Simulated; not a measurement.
# Cs3GaF6H, PBE: a self-consistent calculation at fixed positions

Program: an electronic-structure code (development build), plane waves with its own PAW datasets. The cell is a crystal's, with a point defect. It was generated, and needn't be a real material.

## Input

Lengths are in Å, energies in eV and positions fractional. Keys for the starting density, mixing and convergence are left out.

```yaml
crystal:
  lattice:
    - [-0.005747, 4.897675, 4.898367]
    - [4.893012, -0.003812, 4.896433]
    - [4.893283, 4.896011, -0.004084]
  atoms:
    - { symbol: Cs, position: [0.761634, 0.763234, 0.739338] }
    - { symbol: Cs, position: [0.235602, 0.259127, 0.236654] }
    - { symbol: Cs, position: [0.002472, 0.986608, 0.006829] }
    - { symbol: Ga, position: [0.502142, 0.487544, 0.497762] }
    - { symbol: F, position: [0.300775, 0.70676, 0.694217] }
    - { symbol: F, position: [0.684843, 0.294773, 0.718493] }
    - { symbol: F, position: [0.70678, 0.29869, 0.310096] }
    - { symbol: F, position: [0.30508, 0.690533, 0.304383] }
    - { symbol: F, position: [0.695549, 0.687913, 0.310445] }
    - { symbol: F, position: [0.272686, 0.274344, 0.73137] }
    - { symbol: H, position: [0.290714, 0.554953, 0.768431] }
kpoints:
  mp_grid: { grid: [3, 3, 3], shift: [0.5, 0.5, 0.5] }
magnetization:
  spin_polarized: false
scf:
  occupations: { method: gaussian, width: 0.0699 }
  lower_state_search: "off"
hamiltonian:
  pseudopotentials: { kind: paw }
  xc: pbe
total_charge: -1
basis:
  ecutwfc: 420
```

## Result

- Free energy: -25660.4344 eV per cell, -2332.7668 eV per atom (its zero depends on the PAW datasets)
- Energy extrapolated to zero smearing: -25660.4344 eV per cell
- Valence electrons: 84
- k-points at the start of the run: 14
- Spin: not polarised

Electrons near each atom are the smooth valence density's integral over a sphere (radii in Å: Cs 1.40, Ga 1.40, F 0.96, H 0.66). The spheres may overlap, only waves up to 11 Å⁻¹ are summed, and the values aren't ionic charges.

| Atom | Electrons |
|---|---|
| Cs 1 | 6.70 |
| Cs 2 | 6.71 |
| Cs 3 | 6.75 |
| Ga 4 | 12.98 |
| F 5 | 6.89 |
| F 6 | 6.70 |
| F 7 | 6.73 |
| F 8 | 6.71 |
| F 9 | 6.71 |
| F 10 | 6.68 |
| H 11 | 1.21 |

Long-wave Fourier components of the smooth valence density, as its integral over the cell times exp(-iG·r), in electrons:

| h k l | d, Å | Re | Im |
|---|---|---|---|
| 1 0 0 | 5.659 | -16.1 | -1.11 |
| 0 0 1 | 5.657 | -16.3 | 1.16 |
| 0 1 0 | 5.656 | -17.2 | -0.82 |
| 1 1 1 | 5.651 | -19.2 | -0.37 |
| 1 1 0 | 4.899 | 20.5 | 0.52 |
| 1 0 1 | 4.899 | 21.7 | -2.06 |
| 0 1 1 | 4.896 | 20.8 | 0.34 |
| 1 0 -1 | 3.465 | 12.8 | -1.66 |
| 0 1 -1 | 3.465 | 13.0 | -3.06 |
| 1 -1 0 | 3.465 | 14.1 | -0.10 |
| 2 1 1 | 3.463 | 13.9 | -1.93 |
| 1 2 1 | 3.461 | 13.8 | 0.25 |
| 1 1 2 | 3.461 | 13.8 | 1.83 |
| 1 1 -1 | 2.955 | -4.15 | 2.00 |

This state isn't known to be the ground state.
